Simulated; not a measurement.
# WCu2S4, r2SCAN with spin-orbit coupling: a self-consistent calculation at fixed positions

Program: an electronic-structure code (development build), plane waves with its own PAW datasets. The cell is strained, with displaced atoms. It was generated, and needn't be a real material.

## Input

Lengths are in Å, energies in eV and positions fractional. Keys for the starting density, mixing and convergence are left out.

```yaml
crystal:
  lattice:
    - [0.003864, 5.521153, -0.006038]
    - [5.534709, 0.003864, -0.004768]
    - [2.773695, 2.768092, -5.115863]
  atoms:
    - { symbol: W, position: [0.997868, 0.988417, 0.99096], spin: 1, spin_axis: [0.43042, 0.42955, -0.79387] }
    - { symbol: Cu, position: [0.018642, 0.50219, 0.996226], spin: 1, spin_axis: [0.43042, 0.42955, -0.79387] }
    - { symbol: Cu, position: [0.512198, 0.986108, 0.014376], spin: 1, spin_axis: [0.43042, 0.42955, -0.79387] }
    - { symbol: S, position: [0.373819, 0.349573, 0.776051] }
    - { symbol: S, position: [0.618551, 0.112949, 0.228906] }
    - { symbol: S, position: [0.914768, 0.890549, 0.730355] }
    - { symbol: S, position: [0.055648, 0.641053, 0.264026] }
kpoints:
  mp_grid: { grid: [4, 4, 4], shift: [0.0, 0.5, 0.5] }
magnetization:
  noncollinear: true
  spin_orbit: true
scf:
  occupations: { method: fermi_dirac }
hamiltonian:
  pseudopotentials: { kind: paw_fr }
  xc: r2scan
basis:
  ecutwfc: 500
```

## Result

- Free energy: -27257.3208 eV per cell, -3893.9030 eV per atom (its zero depends on the PAW datasets)
- Energy extrapolated to zero smearing: -27257.3206 eV per cell
- Valence electrons: 76
- k-points at the start of the run: 64
- Spin: spinor wavefunctions, with every site's spin moment under 0.01 μB

Electrons near each atom are the smooth valence density's integral over a sphere (radii in Å: W 1.40, Cu 1.40, S 1.32). The spheres may overlap, only waves up to 11 Å⁻¹ are summed, and the values aren't ionic charges.

| Atom | Electrons |
|---|---|
| W 1 | 12.92 |
| Cu 2 | 18.79 |
| Cu 3 | 18.92 |
| S 4 | 5.44 |
| S 5 | 5.53 |
| S 6 | 5.50 |
| S 7 | 5.62 |

Long-wave Fourier components of the smooth valence density, as the integral over the cell of the density times exp(-iG·r), in electrons:

| h k l | d, Å | Re | Im |
|---|---|---|---|
| 0 0 1 | 5.110 | 45.3 | -0.56 |
| 0 1 1 | 4.870 | 11.6 | -0.19 |
| 0 1 0 | 4.863 | 11.9 | 2.23 |
| 1 0 1 | 4.862 | 11.3 | 1.55 |
| 1 0 0 | 4.853 | 12.0 | 0.06 |
| 1 1 1 | 3.912 | -22.9 | 6.99 |
| 1 -1 0 | 3.906 | -22.0 | 0.86 |
| 1 1 2 | 3.110 | -21.1 | -5.47 |
| 1 -1 1 | 3.104 | -22.0 | 15.4 |
| 1 -1 -1 | 3.103 | -21.5 | -8.35 |
| 1 1 0 | 3.102 | -22.6 | 13.2 |
| 0 1 2 | 2.904 | 6.28 | -2.23 |
| 1 0 2 | 2.902 | 7.74 | 2.99 |
| 0 1 -1 | 2.899 | 5.90 | 2.15 |

This state isn't known to be the ground state.
